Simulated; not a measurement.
# F6Rb2Pb2, a composed functional: a self-consistent calculation at fixed positions

Program: an electronic-structure code (development build), plane waves with its own PAW datasets. The cell is a known structure type with other elements put in, at an estimated volume. It was generated, and needn't be a real material.

## Input

Lengths are in Å, energies in eV and positions fractional. Keys for the starting density, mixing and convergence are left out.

```yaml
crystal:
  lattice:
    - [0.042614, 4.425635, 4.451675]
    - [0.042614, -4.425635, 4.451675]
    - [4.421638, 0.0, -4.451675]
  atoms:
    - { symbol: F, position: [0.7235, 0.2765, 0.0] }
    - { symbol: F, position: [0.2765, 0.7235, 0.0] }
    - { symbol: Rb, position: [0.2532, 0.2532, 0.0042] }
    - { symbol: Rb, position: [0.7468, 0.7468, 0.9958] }
    - { symbol: Pb, position: [0.5, 0.0, 0.5] }
    - { symbol: Pb, position: [0.0, 0.5, 0.5] }
    - { symbol: F, position: [0.1926, 0.1926, 0.4476] }
    - { symbol: F, position: [0.8074, 0.8074, 0.5524] }
    - { symbol: F, position: [0.285, 0.715, 0.5] }
    - { symbol: F, position: [0.715, 0.285, 0.5] }
kpoints:
  mp_grid: { grid: [4, 4, 4], shift: [0.0, 0.0, 0.0] }
magnetization:
  spin_polarized: false
scf:
  occupations: { method: fermi_dirac }
  lower_state_search: "off"
hamiltonian:
  pseudopotentials: { kind: paw }
  xc: { exchange: { pbe: 0.18, b88: 0.82 }, correlation: lda }
basis:
  ecutwfc: 420
```

## Result

- Free energy: -35637.9342 eV per cell, -3563.7934 eV per atom (its zero depends on the PAW datasets)
- Energy extrapolated to zero smearing: -35637.9342 eV per cell
- Valence electrons: 88
- k-points at the start of the run: 24
- Spin: not polarised

Electrons near each atom are the smooth valence density's integral over a sphere (radii in Å: F 0.96, Rb 1.40, Pb 1.40). The spheres may overlap, only waves up to 11 Å⁻¹ are summed, and the values aren't ionic charges.

| Atom | Electrons |
|---|---|
| F 1 | 6.76 |
| F 2 | 6.76 |
| Rb 3 | 7.48 |
| Rb 4 | 7.48 |
| Pb 5 | 12.14 |
| Pb 6 | 12.14 |
| F 7 | 6.77 |
| F 8 | 6.77 |
| F 9 | 6.76 |
| F 10 | 6.76 |

Long-wave Fourier components of the smooth valence density, as its integral over the cell times exp(-iG·r), in electrons:

| h k l | d, Å | Re | Im |
|---|---|---|---|
| 0 1 0 | 5.151 | -0.68 | 0.00 |
| 1 0 0 | 5.151 | -0.68 | 0.00 |
| 1 0 -1 | 5.119 | 0.36 | 0.00 |
| 0 1 -1 | 5.119 | 0.36 | 0.00 |
| 0 0 1 | 4.464 | -20.3 | 0.00 |
| 1 1 -1 | 4.452 | 20.0 | 0.00 |
| 1 -1 0 | 4.426 | -19.0 | 0.00 |
| 1 1 0 | 3.167 | -10.5 | 0.00 |
| 1 -1 1 | 3.143 | 13.4 | 0.00 |
| 1 -1 -1 | 3.143 | 13.4 | 0.00 |
| 0 2 -1 | 3.139 | -14.5 | 0.00 |
| 2 0 -1 | 3.139 | -14.5 | 0.00 |
| 1 1 -2 | 3.137 | -13.2 | 0.00 |
| 0 1 1 | 2.696 | -6.45 | 0.00 |

This state isn't known to be the ground state.
